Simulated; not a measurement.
# Ba2Ti2O6, r2SCAN: a self-consistent calculation at fixed positions

Program: an electronic-structure code (development build), plane waves with its own PAW datasets. The cell matches entry 9014774 of the Crystallography Open Database, at 1.002 times its volume per atom.

## Input

Lengths are in Å, energies in eV and positions fractional. Keys for the starting density, mixing and convergence are left out.

```yaml
crystal:
  lattice:
    - [-3.99278971, -2.83648181, 2.84298636]
    - [-3.99278971, 2.83648181, -2.84298636]
    - [0.0, 2.83648181, 2.84298636]
  atoms:
    - { symbol: Ba, position: [0.0, 0.0, 0.0], spin: 0.6 }
    - { symbol: Ba, position: [0.5, 0.5, 0.0], spin: 0.6 }
    - { symbol: Ti, position: [0.005, 0.495, 0.51], spin: 0.0 }
    - { symbol: Ti, position: [0.505, 0.995, 0.51], spin: -4.0 }
    - { symbol: O, position: [0.245, 0.755, 0.49], spin: 0.6 }
    - { symbol: O, position: [0.745, 0.255, 0.49], spin: 0.6 }
    - { symbol: O, position: [0.242, 0.258, 0.49], spin: 0.6 }
    - { symbol: O, position: [0.742, 0.758, 0.49], spin: 0.6 }
    - { symbol: O, position: [0.495, 0.005, 0.984], spin: 0.6 }
    - { symbol: O, position: [0.995, 0.505, 0.984], spin: 0.6 }
kpoints:
  mp_grid: { grid: [3, 3, 5], shift: [0.0, 0.0, 0.5] }
magnetization:
  spin_polarized: true
scf:
  occupations: { method: cold, width: 0.0883 }
  lower_state_search: "off"
hamiltonian:
  pseudopotentials: { kind: paw }
  xc: r2scan
total_charge: -2
basis:
  ecutwfc: 500
```

## Result

- Free energy: -20340.6667 eV per cell, -2034.0667 eV per atom (its zero depends on the PAW datasets)
- Valence electrons: 82
- Spin: collinear
- Total spin moment of the cell: about -0.7 μB

Electrons near each atom are the smooth valence density's integral over a sphere (radii in Å: Ba 1.40, Ti 1.40, O 0.95). The spheres may overlap, only waves up to 11 Å⁻¹ are summed, and the values aren't ionic charges. The spin moments are the program's own, from other spheres that don't overlap.

| Atom | Electrons | Spin moment, μB |
|---|---|---|
| Ba 1 | 7.54 | -0.01 |
| Ba 2 | 7.54 | -0.01 |
| Ti 3 | 12.07 | -0.12 |
| Ti 4 | 12.07 | -0.34 |
| O 5 | 5.81 | 0.00 |
| O 6 | 5.81 | 0.00 |
| O 7 | 5.82 | 0.00 |
| O 8 | 5.82 | 0.00 |
| O 9 | 5.81 | 0.01 |
| O 10 | 5.81 | 0.00 |

Long-wave Fourier components of the smooth valence density, as its integral over the cell times exp(-iG·r), in electrons:

| h k l | d, Å | Re | Im |
|---|---|---|---|
| 0 0 1 | 4.016 | -17.5 | 0.84 |
| 1 -1 0 | 4.016 | -17.5 | 0.85 |
| 1 1 0 | 3.993 | -17.5 | 0.00 |
| 1 -1 1 | 2.843 | 11.4 | -3.55 |
| 1 -1 -1 | 2.837 | 11.3 | 0.00 |
| 0 2 0 | 2.832 | 11.2 | 1.78 |
| 1 1 1 | 2.832 | 11.2 | -1.78 |
| 1 1 -1 | 2.832 | 11.2 | 1.78 |
| 2 0 0 | 2.832 | 11.2 | -1.78 |
| 0 2 -1 | 2.316 | 14.0 | -4.82 |
| 2 0 1 | 2.316 | 14.0 | 4.82 |
| 0 2 1 | 2.312 | 14.1 | 0.00 |
| 2 0 -1 | 2.312 | 14.1 | 0.00 |
| 0 0 2 | 2.008 | 29.8 | 1.58 |

This state isn't known to be the ground state.
